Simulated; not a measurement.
# Co4Nb2Se4, a composed functional: a self-consistent calculation at fixed positions

Program: an electronic-structure code (development build), plane waves with its own PAW datasets. The cell is a known structure type with other elements put in, then strained and with its atoms displaced. It was generated, and needn't be a real material.

## Input

Lengths are in Å, energies in eV and positions fractional. Keys for the starting density, mixing and convergence are left out.

```yaml
crystal:
  lattice:
    - [5.848701, -0.002263, -0.006047]
    - [2.926349, -5.177902, -0.003573]
    - [2.246652, -0.001485, -5.816688]
  atoms:
    - { symbol: Co, position: [0.455353, 0.56923, 0.225809] }
    - { symbol: Co, position: [0.965352, 0.586706, 0.782819] }
    - { symbol: Co, position: [0.577721, 0.403427, 0.745456] }
    - { symbol: Co, position: [0.036244, 0.394405, 0.217858] }
    - { symbol: Nb, position: [0.101772, 0.756347, 0.995718] }
    - { symbol: Nb, position: [0.901567, 0.234305, 0.016747] }
    - { symbol: Se, position: [0.860701, 0.00514, 0.334775] }
    - { symbol: Se, position: [0.109049, 0.010678, 0.690442] }
    - { symbol: Se, position: [0.652669, 0.017948, 0.156464] }
    - { symbol: Se, position: [0.378353, 0.972079, 0.853389] }
kpoints:
  mp_grid: { grid: [4, 4, 3], shift: [0.0, 0.0, 0.0] }
magnetization:
  spin_polarized: false
scf:
  occupations: { method: cold, width: 0.0662 }
  lower_state_search: "off"
hamiltonian:
  pseudopotentials: { kind: paw }
  xc: { exchange: { pbe: 0.81, rpbe: 0.19 }, correlation: vwn5 }
basis:
  ecutwfc: 420
```

## Result

- Free energy: -51840.1089 eV per cell, -5184.0109 eV per atom (its zero depends on the PAW datasets)
- Energy extrapolated to zero smearing: -51840.1130 eV per cell
- Valence electrons: 158
- k-points at the start of the run: 26
- Spin: not polarised

Electrons near each atom are the smooth valence density's integral over a sphere (radii in Å: Co 1.39, Nb 1.40, Se 1.40). The spheres may overlap, only waves up to 11 Å⁻¹ are summed, and the values aren't ionic charges.

| Atom | Electrons |
|---|---|
| Co 1 | 16.41 |
| Co 2 | 16.56 |
| Co 3 | 16.26 |
| Co 4 | 16.65 |
| Nb 5 | 12.65 |
| Nb 6 | 12.91 |
| Se 7 | 16.36 |
| Se 8 | 16.10 |
| Se 9 | 16.45 |
| Se 10 | 15.79 |

Long-wave Fourier components of the smooth valence density, as its integral over the cell times exp(-iG·r), in electrons:

| h k l | d, Å | Re | Im |
|---|---|---|---|
| 0 0 1 | 5.814 | 33.9 | -0.21 |
| 0 1 0 | 5.177 | 4.88 | -4.22 |
| 1 1 0 | 4.827 | 19.2 | 0.00 |
| 1 0 0 | 4.824 | 19.4 | 6.12 |
| 1 1 1 | 4.485 | 11.8 | -2.50 |
| 1 0 1 | 4.482 | 17.9 | -1.30 |
| 0 1 1 | 3.867 | -7.11 | 2.34 |
| 0 1 -1 | 3.866 | 3.61 | 1.60 |
| 1 1 -1 | 3.239 | -24.0 | -1.60 |
| 1 0 -1 | 3.239 | -13.3 | -3.47 |
| 1 1 2 | 2.940 | -0.38 | -3.92 |
| 1 0 2 | 2.939 | 7.59 | -0.96 |
| 1 2 0 | 2.917 | -9.68 | -0.01 |
| 1 -1 0 | 2.916 | -9.42 | 2.75 |

This state isn't known to be the ground state.
